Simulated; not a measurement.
# PrAg, PBE: a self-consistent calculation at fixed positions

Program: an electronic-structure code (development build), plane waves with its own PAW datasets. The cell matches entry 1509512 of the Crystallography Open Database, at 1.024 times its volume per atom.

## Input

Lengths are in Å, energies in eV and positions fractional. Keys for the starting density, mixing and convergence are left out.

```yaml
crystal:
  lattice:
    - [3.76458, 0.0, 0.0]
    - [0.0, 3.76458, 0.0]
    - [0.0, 0.0, 3.76458]
  atoms:
    - { symbol: Pr, position: [0.5, 0.5, 0.5] }
    - { symbol: Ag, position: [0.0, 0.0, 0.0] }
kpoints:
  mp_grid: { grid: [5, 5, 5], shift: [0.5, 0.5, 0.5] }
magnetization:
  spin_polarized: false
scf:
  occupations: { method: fermi_dirac }
  lower_state_search: "off"
hamiltonian:
  pseudopotentials: { kind: paw }
  xc: pbe
basis:
  ecutwfc: 420
```

## Result

- Free energy: -14524.9164 eV per cell, -7262.4582 eV per atom (its zero depends on the PAW datasets)
- Energy extrapolated to zero smearing: -14524.6672 eV per cell
- Valence electrons: 32
- k-points at the start of the run: 10
- Spin: not polarised

Electrons near each atom are the smooth valence density's integral over a sphere (radii in Å: Pr 1.40, Ag 1.40). The spheres may overlap, only waves up to 11 Å⁻¹ are summed, and the values aren't ionic charges.

| Atom | Electrons |
|---|---|
| Pr 1 | 10.38 |
| Ag 2 | 18.08 |

Long-wave Fourier components of the smooth valence density, as its integral over the cell times exp(-iG·r), in electrons:

| h k l | d, Å | Re | Im |
|---|---|---|---|
| 0 0 1 | 3.765 | 7.24 | 0.00 |
| 0 1 0 | 3.765 | 7.24 | 0.00 |
| 1 0 0 | 3.765 | 7.24 | 0.00 |
| 0 1 1 | 2.662 | 16.1 | 0.00 |
| 0 1 -1 | 2.662 | 16.1 | 0.00 |
| 1 0 1 | 2.662 | 16.1 | 0.00 |
| 1 0 -1 | 2.662 | 16.1 | 0.00 |
| 1 1 0 | 2.662 | 16.1 | 0.00 |
| 1 -1 0 | 2.662 | 16.1 | 0.00 |
| 1 1 1 | 2.174 | 6.02 | 0.00 |
| 1 1 -1 | 2.174 | 6.02 | 0.00 |
| 1 -1 1 | 2.174 | 6.02 | 0.00 |
| 1 -1 -1 | 2.174 | 6.02 | 0.00 |
| 0 0 2 | 1.882 | 9.60 | 0.00 |

This state isn't known to be the ground state.
